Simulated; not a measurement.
# Pd8Y6, a composed functional: a self-consistent calculation at fixed positions

Program: an electronic-structure code (development build), plane waves with its own PAW datasets. The cell is a known structure type with other elements put in, then strained and with its atoms displaced. It was generated, and needn't be a real material.

## Input

Lengths are in Å, energies in eV and positions fractional. Keys for the starting density, mixing and convergence are left out.

```yaml
crystal:
  lattice:
    - [6.659068, 3.554603, 1.776268]
    - [-6.781008, 3.759617, 1.788287]
    - [0.116577, -7.437788, 2.022132]
  atoms:
    - { symbol: Pd, position: [0.422505, 0.776457, 0.898522] }
    - { symbol: Pd, position: [0.946042, 0.463175, 0.784064] }
    - { symbol: Pd, position: [0.762964, 0.938406, 0.451652] }
    - { symbol: Pd, position: [0.566337, 0.225297, 0.07445] }
    - { symbol: Pd, position: [0.055956, 0.586944, 0.253651] }
    - { symbol: Pd, position: [0.222705, 0.056681, 0.557879] }
    - { symbol: Pd, position: [0.99664, 0.007203, 0.021105] }
    - { symbol: Pd, position: [0.49042, 0.486713, 0.484008] }
    - { symbol: "Y", position: [0.284643, 0.409034, 0.016283] }
    - { symbol: "Y", position: [0.999247, 0.259187, 0.3839] }
    - { symbol: "Y", position: [0.397531, 0.994822, 0.261189] }
    - { symbol: "Y", position: [0.711046, 0.592587, 0.982069] }
    - { symbol: "Y", position: [0.990205, 0.719922, 0.597954] }
    - { symbol: "Y", position: [0.616993, 0.991395, 0.735795] }
kpoints:
  mp_grid: { grid: [4, 4, 4], shift: [0.5, 0.5, 0.5] }
magnetization:
  spin_polarized: false
scf:
  occupations: { method: fermi_dirac }
  lower_state_search: "off"
hamiltonian:
  pseudopotentials: { kind: paw }
  xc:
    exchange: { pbe: { weight: 1.0, kappa: 0.964, mu: 0.2641 } }
    correlation: pbesol
basis:
  ecutwfc: 420
```

## Result

- Free energy: -79470.8159 eV per cell, -5676.4869 eV per atom (its zero depends on the PAW datasets)
- Energy extrapolated to zero smearing: -79470.6945 eV per cell
- Valence electrons: 210
- k-points at the start of the run: 32
- Spin: not polarised

Electrons near each atom are the smooth valence density's integral over a sphere (radii in Å: Pd 1.40, Y 1.40). The spheres may overlap, only waves up to 11 Å⁻¹ are summed, and the values aren't ionic charges.

| Atom | Electrons |
|---|---|
| Pd 1 | 17.50 |
| Pd 2 | 17.42 |
| Pd 3 | 17.44 |
| Pd 4 | 17.48 |
| Pd 5 | 17.48 |
| Pd 6 | 17.44 |
| Pd 7 | 17.44 |
| Pd 8 | 17.30 |
| Y 9 | 8.95 |
| Y 10 | 9.02 |
| Y 11 | 8.99 |
| Y 12 | 8.99 |
| Y 13 | 9.04 |
| Y 14 | 9.01 |

Long-wave Fourier components of the smooth valence density, as its integral over the cell times exp(-iG·r), in electrons:

| h k l | d, Å | Re | Im |
|---|---|---|---|
| 1 -1 0 | 6.718 | -5.31 | -2.99 |
| 0 1 -1 | 6.561 | 3.73 | -1.46 |
| 1 0 -1 | 6.390 | -4.11 | 3.56 |
| 0 0 1 | 5.076 | 2.00 | -1.48 |
| 0 1 0 | 4.995 | 6.09 | 3.54 |
| 1 0 0 | 4.960 | 5.11 | -0.51 |
| 1 -1 1 | 4.073 | -21.6 | -4.26 |
| 1 -1 -1 | 4.027 | -12.9 | 2.80 |
| 1 -2 1 | 3.884 | 21.0 | 3.59 |
| 1 1 -1 | 3.850 | -16.6 | 2.31 |
| 2 -1 -1 | 3.778 | 33.0 | 3.45 |
| 1 1 -2 | 3.694 | 23.1 | 7.73 |
| 1 -2 0 | 3.454 | 27.6 | 13.3 |
| 0 1 -2 | 3.450 | 37.6 | 4.08 |

This state isn't known to be the ground state.
